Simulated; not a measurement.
# TlCs2F6Rb, r2SCAN: a self-consistent calculation at fixed positions

Program: an electronic-structure code (development build), plane waves with its own PAW datasets. The cell is a known structure type with other elements put in, at an estimated volume. It was generated, and needn't be a real material.

## Input

Lengths are in Å, energies in eV and positions fractional. Keys for the starting density, mixing and convergence are left out.

```yaml
crystal:
  lattice:
    - [0.0, 4.959494, 4.959494]
    - [4.959494, 0.0, 4.959494]
    - [4.959494, 4.959494, 0.0]
  atoms:
    - { symbol: Tl, position: [0.5, 0.5, 0.5] }
    - { symbol: Cs, position: [0.25, 0.25, 0.25] }
    - { symbol: Cs, position: [0.75, 0.75, 0.75] }
    - { symbol: F, position: [0.77, 0.23, 0.23] }
    - { symbol: F, position: [0.23, 0.77, 0.23] }
    - { symbol: F, position: [0.23, 0.77, 0.77] }
    - { symbol: F, position: [0.77, 0.23, 0.77] }
    - { symbol: F, position: [0.23, 0.23, 0.77] }
    - { symbol: F, position: [0.77, 0.77, 0.23] }
    - { symbol: Rb, position: [0.0, 0.0, 0.0] }
kpoints:
  mp_grid: { grid: [3, 3, 3], shift: [0.0, 0.0, 0.0] }
magnetization:
  spin_polarized: false
scf:
  occupations: { method: tetrahedron }
  lower_state_search: "off"
hamiltonian:
  pseudopotentials: { kind: paw }
  xc: r2scan
basis:
  ecutwfc: 500
```

## Result

- Free energy: -30970.1427 eV per cell, -3097.0143 eV per atom (its zero depends on the PAW datasets)
- Valence electrons: 82
- k-points at the start of the run: 4
- Spin: not polarised

Electrons near each atom are the smooth valence density's integral over a sphere (radii in Å: Tl 1.40, Cs 1.40, F 0.96, Rb 1.40). The spheres may overlap, only waves up to 11 Å⁻¹ are summed, and the values aren't ionic charges.

| Atom | Electrons |
|---|---|
| Tl 1 | 10.85 |
| Cs 2 | 6.66 |
| Cs 3 | 6.66 |
| F 4 | 6.63 |
| F 5 | 6.63 |
| F 6 | 6.63 |
| F 7 | 6.63 |
| F 8 | 6.63 |
| F 9 | 6.63 |
| Rb 10 | 7.75 |

Long-wave Fourier components of the smooth valence density, as its integral over the cell times exp(-iG·r), in electrons:

| h k l | d, Å | Re | Im |
|---|---|---|---|
| 0 0 1 | 5.727 | 1.68 | 0.00 |
| 0 1 0 | 5.727 | 1.68 | 0.00 |
| 1 0 0 | 5.727 | 1.68 | 0.00 |
| 1 1 1 | 5.727 | 1.68 | 0.00 |
| 0 1 1 | 4.960 | 18.4 | 0.00 |
| 1 0 1 | 4.960 | 18.4 | 0.00 |
| 1 1 0 | 4.960 | 18.4 | 0.00 |
| 0 1 -1 | 3.507 | 9.55 | 0.00 |
| 1 0 -1 | 3.507 | 9.55 | 0.00 |
| 1 1 2 | 3.507 | 9.55 | 0.00 |
| 1 2 1 | 3.507 | 9.55 | 0.00 |
| 1 -1 0 | 3.507 | 9.55 | 0.00 |
| 2 1 1 | 3.507 | 9.55 | 0.00 |
| 0 1 2 | 2.991 | -3.99 | 0.00 |

This state isn't known to be the ground state.
